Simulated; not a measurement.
# Ca4Si4Mg4, r2SCAN: a self-consistent calculation at fixed positions

Program: an electronic-structure code (development build), plane waves with its own PAW datasets. The cell is strained, with displaced atoms. It was generated, and needn't be a real material.

## Input

Lengths are in Å, energies in eV and positions fractional. Keys for the starting density, mixing and convergence are left out.

```yaml
crystal:
  lattice:
    - [7.287668, -0.044896, -0.001488]
    - [-0.026589, 4.282072, 0.009477]
    - [-0.001655, 0.017799, 8.047359]
  atoms:
    - { symbol: Ca, position: [0.029698, 0.286919, 0.692254] }
    - { symbol: Ca, position: [0.492913, 0.788706, 0.171693] }
    - { symbol: Ca, position: [0.525055, 0.257997, 0.855712] }
    - { symbol: Ca, position: [0.997632, 0.766232, 0.31414] }
    - { symbol: Si, position: [0.25652, 0.267583, 0.386994] }
    - { symbol: Si, position: [0.199698, 0.754992, 0.880773] }
    - { symbol: Si, position: [0.816866, 0.246006, 0.103202] }
    - { symbol: Si, position: [0.735059, 0.777555, 0.638834] }
    - { symbol: Mg, position: [0.127796, 0.208723, 0.054996] }
    - { symbol: Mg, position: [0.358767, 0.700138, 0.564773] }
    - { symbol: Mg, position: [0.630033, 0.235391, 0.435434] }
    - { symbol: Mg, position: [0.839295, 0.755477, 0.936085] }
kpoints:
  mp_grid: { grid: [3, 4, 3], shift: [0.0, 0.0, 0.0] }
magnetization:
  spin_polarized: false
scf:
  occupations: { method: gaussian, width: 0.0877 }
  lower_state_search: "off"
hamiltonian:
  pseudopotentials: { kind: paw }
  xc: r2scan
basis:
  ecutwfc: 500
```

## Result

- Free energy: -17552.0922 eV per cell, -1462.6743 eV per atom (its zero depends on the PAW datasets)
- Energy extrapolated to zero smearing: -17552.0917 eV per cell
- Valence electrons: 96
- k-points at the start of the run: 19
- Spin: not polarised

Electrons near each atom are the smooth valence density's integral over a sphere (radii in Å: Ca 1.40, Si 1.40, Mg 1.40). The spheres may overlap, only waves up to 11 Å⁻¹ are summed, and the values aren't ionic charges.

| Atom | Electrons |
|---|---|
| Ca 1 | 8.56 |
| Ca 2 | 8.47 |
| Ca 3 | 8.50 |
| Ca 4 | 8.51 |
| Si 5 | 3.39 |
| Si 6 | 3.43 |
| Si 7 | 3.53 |
| Si 8 | 3.33 |
| Mg 9 | 9.33 |
| Mg 10 | 9.08 |
| Mg 11 | 8.97 |
| Mg 12 | 9.30 |

Long-wave Fourier components of the smooth valence density, as the integral over the cell of the density times exp(-iG·r), in electrons:

| h k l | d, Å | Re | Im |
|---|---|---|---|
| 0 0 1 | 8.047 | 3.73 | 0.51 |
| 1 0 0 | 7.287 | 1.17 | 0.09 |
| 1 0 -1 | 5.403 | 8.11 | 2.27 |
| 1 0 1 | 5.401 | 7.53 | 3.30 |
| 0 1 0 | 4.282 | 1.36 | -0.20 |
| 0 0 2 | 4.024 | 7.95 | 2.09 |
| 0 1 1 | 3.787 | 10.7 | -5.96 |
| 0 1 -1 | 3.773 | -1.55 | 4.28 |
| 1 -1 0 | 3.712 | 1.25 | 2.28 |
| 1 1 0 | 3.672 | -0.24 | 1.48 |
| 2 0 0 | 3.644 | 13.1 | -4.40 |
| 1 0 -2 | 3.523 | 7.99 | 1.70 |
| 1 0 2 | 3.522 | -15.6 | -0.69 |
| 1 -1 -1 | 3.376 | 17.9 | -3.63 |

This state isn't known to be the ground state.
